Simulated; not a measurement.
# Ca2Mg4Sb4, r2SCAN: a self-consistent calculation at fixed positions

Program: an electronic-structure code (development build), plane waves with its own PAW datasets. The cell is a known structure type with other elements put in, at an estimated volume, with no exact symmetry. It was generated, and needn't be a real material.

## Input

Lengths are in Å, energies in eV and positions fractional. Keys for the starting density, mixing and convergence are left out.

```yaml
crystal:
  lattice:
    - [7.23364001, 4.12299667, -0.00603021]
    - [-2.43552682, 4.16510815, 0.00633217]
    - [4.82452973, -0.01496704, 7.83632602]
  atoms:
    - { symbol: Ca, position: [0.000161, 0.974117, 0.999992] }
    - { symbol: Ca, position: [0.497466, 0.513994, 0.016584] }
    - { symbol: Mg, position: [0.323563, 0.332403, 0.651721] }
    - { symbol: Mg, position: [0.870488, 0.808713, 0.632658] }
    - { symbol: Mg, position: [0.135914, 0.227055, 0.38143] }
    - { symbol: Mg, position: [0.669741, 0.690337, 0.334012] }
    - { symbol: Sb, position: [0.020037, 0.568951, 0.233735] }
    - { symbol: Sb, position: [0.550656, 0.139613, 0.237973] }
    - { symbol: Sb, position: [0.448463, 0.87117, 0.75406] }
    - { symbol: Sb, position: [0.971401, 0.360341, 0.76408] }
kpoints:
  mp_grid: { grid: [3, 4, 3], shift: [0.0, 0.0, 0.0] }
magnetization:
  spin_polarized: false
scf:
  occupations: { method: fermi_dirac }
  lower_state_search: "off"
hamiltonian:
  pseudopotentials: { kind: paw }
  xc: r2scan
basis:
  ecutwfc: 500
```

## Result

- Free energy: -37352.9333 eV per cell, -3735.2933 eV per atom (its zero depends on the PAW datasets)
- Energy extrapolated to zero smearing: -37352.9329 eV per cell
- Valence electrons: 120
- k-points at the start of the run: 19
- Spin: not polarised

Electrons near each atom are the smooth valence density's integral over a sphere (radii in Å: Ca 1.40, Mg 1.40, Sb 1.40). The spheres may overlap, only waves up to 11 Å⁻¹ are summed, and the values aren't ionic charges.

| Atom | Electrons |
|---|---|
| Ca 1 | 8.34 |
| Ca 2 | 8.27 |
| Mg 3 | 8.84 |
| Mg 4 | 8.70 |
| Mg 5 | 8.73 |
| Mg 6 | 8.85 |
| Sb 7 | 13.25 |
| Sb 8 | 13.23 |
| Sb 9 | 13.17 |
| Sb 10 | 13.28 |

Long-wave Fourier components of the smooth valence density, as the integral over the cell of the density times exp(-iG·r), in electrons:

| h k l | d, Å | Re | Im |
|---|---|---|---|
| 0 0 1 | 7.843 | -1.40 | -0.71 |
| 1 0 0 | 7.358 | 4.77 | 0.06 |
| 1 0 1 | 7.349 | 5.77 | 3.19 |
| 0 1 0 | 4.615 | -5.55 | -2.82 |
| 0 1 -1 | 4.608 | 2.41 | -3.03 |
| 1 0 -1 | 4.431 | -9.91 | -0.37 |
| 1 0 2 | 4.425 | 1.51 | -0.75 |
| 1 -1 1 | 4.195 | -23.7 | -0.83 |
| 2 0 1 | 4.163 | -19.6 | -0.89 |
| 1 1 0 | 4.154 | -28.3 | -1.33 |
| 0 0 2 | 3.921 | -36.2 | -3.37 |
| 1 -1 0 | 3.703 | 5.34 | 5.17 |
| 1 -1 2 | 3.694 | 31.6 | -4.44 |
| 2 0 0 | 3.679 | 39.2 | 1.03 |

This state isn't known to be the ground state.
